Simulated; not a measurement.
# Pd2F6, PBE: a self-consistent calculation at fixed positions

Program: an electronic-structure code (development build), plane waves with its own PAW datasets. The cell is a crystal's, with a point defect. It was generated, and needn't be a real material.

## Input

Lengths are in Å, energies in eV and positions fractional. Keys for the starting density, mixing and convergence are left out.

```yaml
crystal:
  lattice:
    - [5.111264, 0.007344, -0.033724]
    - [-2.549272, 4.259812, -0.009157]
    - [-0.036183, -2.870777, 4.740157]
  atoms:
    - { symbol: Pd, position: [0.062468, 0.037966, 0.987381], spin: 1, spin_axis: [-0.25718, -0.11823, -0.9591] }
    - { symbol: Pd, position: [0.490379, 0.012817, 0.50374], spin: 1, spin_axis: [0.9132, 0.23241, -0.33475] }
    - { symbol: F, position: [0.297474, 0.202261, 0.738448] }
    - { symbol: F, position: [0.579211, 0.86547, 0.766656] }
    - { symbol: F, position: [0.907382, 0.416022, 0.723505] }
    - { symbol: F, position: [0.723445, 0.829442, 0.2461] }
    - { symbol: F, position: [0.417959, 0.121131, 0.241908] }
    - { symbol: F, position: [0.105592, 0.556828, 0.291536] }
kpoints:
  mp_grid: { grid: [4, 5, 4], shift: [0.0, 0.0, 0.5] }
magnetization:
  noncollinear: true
  spin_orbit: false
scf:
  occupations: { method: fermi_dirac }
hamiltonian:
  pseudopotentials: { kind: paw }
  xc: pbe
basis:
  ecutwfc: 420
```

## Result

- Free energy: -18787.9146 eV per cell, -2348.4893 eV per atom (its zero depends on the PAW datasets)
- Energy extrapolated to zero smearing: -18787.9034 eV per cell
- Valence electrons: 78
- k-points at the start of the run: 40
- Spin: spinor wavefunctions
- Total spin moment of the cell: about (-0.1, -0.1, -1.9) μB

Electrons near each atom are the smooth valence density's integral over a sphere (radii in Å: Pd 1.40, F 0.96). The spheres may overlap, only waves up to 11 Å⁻¹ are summed, and the values aren't ionic charges. The spin moments are the program's own, under a smooth weight round each atom that overlaps its neighbours', so an atom can show some of a neighbour's spin and they needn't add up to the total.

| Atom | Electrons | Spin moment (x, y, z), μB |
|---|---|---|
| Pd 1 | 16.88 | -0.09, -0.08, -1.19 |
| Pd 2 | 18.28 | -0.01, -0.01, -0.13 |
| F 3 | 6.73 | -0.01, -0.01, -0.16 |
| F 4 | 6.63 | -0.01, -0.01, -0.12 |
| F 5 | 6.69 | -0.01, -0.01, -0.10 |
| F 6 | 6.61 | -0.01, -0.01, -0.08 |
| F 7 | 6.75 | -0.01, -0.01, -0.12 |
| F 8 | 6.71 | -0.01, -0.01, -0.12 |

Long-wave Fourier components of the smooth valence density, as the integral over the cell of the density times exp(-iG·r), in electrons:

| h k l | d, Å | Re | Im |
|---|---|---|---|
| 0 0 1 | 4.722 | -1.94 | 1.55 |
| 1 -1 0 | 4.189 | -5.18 | -2.03 |
| 1 0 0 | 4.172 | -4.51 | -6.36 |
| 0 1 -1 | 4.096 | -5.13 | -1.55 |
| 1 0 -1 | 3.761 | 22.9 | -3.36 |
| 1 -1 1 | 3.716 | 25.5 | 0.95 |
| 0 1 0 | 3.633 | 27.4 | -5.06 |
| 1 -1 -1 | 2.761 | 24.7 | -0.74 |
| 0 1 -2 | 2.741 | 21.1 | -2.56 |
| 1 0 1 | 2.733 | 17.3 | -2.27 |
| 2 -1 0 | 2.555 | 1.68 | -1.81 |
| 1 1 -1 | 2.487 | 4.95 | -7.01 |
| 1 -2 1 | 2.481 | 6.66 | 3.25 |
| 1 0 -2 | 2.400 | 1.00 | -6.33 |

This state isn't known to be the ground state.
